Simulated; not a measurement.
# C2NH7, Hartree-Fock: a self-consistent calculation at fixed positions

Program: an electronic-structure code (development build), plane waves with its own PAW datasets. The system is an isolated atom, molecule or cluster in a periodic box.

## Input

Lengths are in Å, energies in eV and positions fractional. Keys for the starting density, mixing and convergence are left out.

```yaml
crystal:
  lattice:
    - [12.487781, 0.0, 0.0]
    - [0.0, 12.742427, 0.0]
    - [0.0, 0.0, 12.361316]
  atoms:
    - { symbol: C, position: [0.514452812, 0.433054083, 0.462853525] }
    - { symbol: C, position: [0.536066009, 0.544246258, 0.527897256] }
    - { symbol: "N", position: [0.460876385, 0.61319971, 0.487645632] }
    - { symbol: H, position: [0.57496453, 0.454392762, 0.389208738] }
    - { symbol: H, position: [0.443470787, 0.423137823, 0.461594602] }
    - { symbol: H, position: [0.571711372, 0.377567964, 0.511689494] }
    - { symbol: H, position: [0.614732789, 0.560047243, 0.508610595] }
    - { symbol: H, position: [0.524704115, 0.532919348, 0.610791262] }
    - { symbol: H, position: [0.472541589, 0.622432036, 0.401680111] }
    - { symbol: H, position: [0.385267211, 0.573497227, 0.499998153] }
kpoints:
  mp_grid: { grid: [1, 1, 1], shift: [0, 0, 0] }
magnetization:
  spin_polarized: false
scf:
  occupations: { method: fermi_dirac, width: 0.0879 }
hamiltonian:
  pseudopotentials: { kind: paw }
  xc: hf
basis:
  ecutwfc: 420
```

## Result

- Free energy: -975.7610 eV per cell, -97.5761 eV per atom (its zero depends on the PAW datasets)
- Valence electrons: 20
- k-points at the start of the run: 1
- Spin: not polarised

Electrons near each atom are the smooth valence density's integral over a sphere (radii in Å: C 1.06, N 1.02, H 0.66). The spheres may overlap, only waves up to 11 Å⁻¹ are summed, and the values aren't ionic charges.

| Atom | Electrons |
|---|---|
| C 1 | 4.52 |
| C 2 | 4.91 |
| N 3 | 5.50 |
| H 4 | 0.76 |
| H 5 | 1.18 |
| H 6 | 0.80 |
| H 7 | 0.99 |
| H 8 | 0.97 |
| H 9 | 0.88 |
| H 10 | 0.88 |

Long-wave Fourier components of the smooth valence density, as its integral over the cell times exp(-iG·r), in electrons:

| h k l | d, Å | Re | Im |
|---|---|---|---|
| 0 1 0 | 12.742 | -16.8 | 2.99 |
| 1 0 0 | 12.488 | -18.5 | 0.55 |
| 0 0 1 | 12.361 | -18.6 | -1.23 |
| 1 1 0 | 8.919 | 16.6 | -3.46 |
| 1 -1 0 | 8.919 | 14.4 | 1.98 |
| 0 1 1 | 8.872 | 15.2 | -1.96 |
| 0 1 -1 | 8.872 | 16.0 | -3.78 |
| 1 0 1 | 8.785 | 17.0 | 0.73 |
| 1 0 -1 | 8.785 | 17.4 | -1.55 |
| 1 1 1 | 7.233 | -14.9 | 2.13 |
| 1 1 -1 | 7.233 | -15.9 | 4.30 |
| 1 -1 1 | 7.233 | -13.5 | -2.60 |
| 1 -1 -1 | 7.233 | -13.2 | -1.41 |
| 0 2 0 | 6.371 | 9.14 | -4.14 |

This state isn't known to be the ground state.
